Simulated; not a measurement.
# ONi, PBE +U with spin-orbit coupling: a self-consistent calculation at fixed positions

Program: an electronic-structure code (development build), plane waves with its own PAW datasets. The cell is a known structure type with other elements put in, at an estimated volume. It was generated, and needn't be a real material.

## Input

Lengths are in Å, energies in eV and positions fractional. Keys for the starting density, mixing and convergence are left out.

```yaml
crystal:
  lattice:
    - [0.0, 2.589888, 2.589888]
    - [2.589888, 0.0, 2.589888]
    - [2.589888, 2.589888, 0.0]
  atoms:
    - { symbol: O, position: [0.5, 0.5, 0.5] }
    - { symbol: Ni, position: [0.0, 0.0, 0.0], spin: 2, spin_axis: [0.70711, 0.70711, 0.0] }
kpoints:
  mp_grid: { grid: [6, 6, 6], shift: [0.0, 0.0, 0.0] }
magnetization:
  noncollinear: true
  spin_orbit: true
scf:
  occupations: { method: fermi_dirac }
hamiltonian:
  pseudopotentials: { kind: paw_fr }
  xc: pbe
  hubbard:
    projectors: all-electron-ortho-atomic
    sites: [{ species: Ni, l: d, u_eff: 3.02 }]
basis:
  ecutwfc: 420
```

## Result

- Free energy: -6403.0671 eV per cell, -3201.5336 eV per atom (its zero depends on the PAW datasets)
- Energy extrapolated to zero smearing: -6403.0649 eV per cell
- Valence electrons: 24
- k-points at the start of the run: 46
- Spin: spinor wavefunctions
- Total spin moment of the cell: about (1.4, 1.4, 0.0) μB

Electrons near each atom are the smooth valence density's integral over a sphere (radii in Å: O 0.95, Ni 1.38). The spheres may overlap, only waves up to 11 Å⁻¹ are summed, and the values aren't ionic charges. The spin moments are the program's own, under a smooth weight round each atom that overlaps its neighbours', so an atom can show some of a neighbour's spin and they needn't add up to the total.

| Atom | Electrons | Spin moment (x, y, z), μB |
|---|---|---|
| O 1 | 5.38 | 0.20, 0.20, 0.00 |
| Ni 2 | 16.41 | 1.15, 1.15, 0.00 |

Eigenvalues of the Hubbard occupation matrices (spin and orbital together):

- Ni 2 3d: 0.16 0.16 1.00 1.00 1.00 1.00 1.00 1.00 1.00 1.00

Long-wave Fourier components of the smooth valence density, as its integral over the cell times exp(-iG·r), in electrons:

| h k l | d, Å | Re | Im |
|---|---|---|---|
| 0 0 1 | 2.990 | 8.91 | 0.00 |
| 0 1 0 | 2.990 | 8.91 | 0.00 |
| 1 0 0 | 2.990 | 8.91 | 0.00 |
| 1 1 1 | 2.990 | 8.91 | 0.00 |
| 0 1 1 | 2.590 | 16.4 | 0.00 |
| 1 0 1 | 2.590 | 16.4 | 0.00 |
| 1 1 0 | 2.590 | 16.4 | 0.00 |
| 0 1 -1 | 1.831 | 12.3 | 0.00 |
| 1 0 -1 | 1.831 | 12.3 | 0.00 |
| 1 1 2 | 1.831 | 12.3 | 0.00 |
| 1 2 1 | 1.831 | 12.3 | 0.00 |
| 1 -1 0 | 1.831 | 12.3 | 0.00 |
| 2 1 1 | 1.831 | 12.3 | 0.00 |
| 0 1 2 | 1.562 | 6.44 | 0.00 |

This state isn't known to be the ground state.
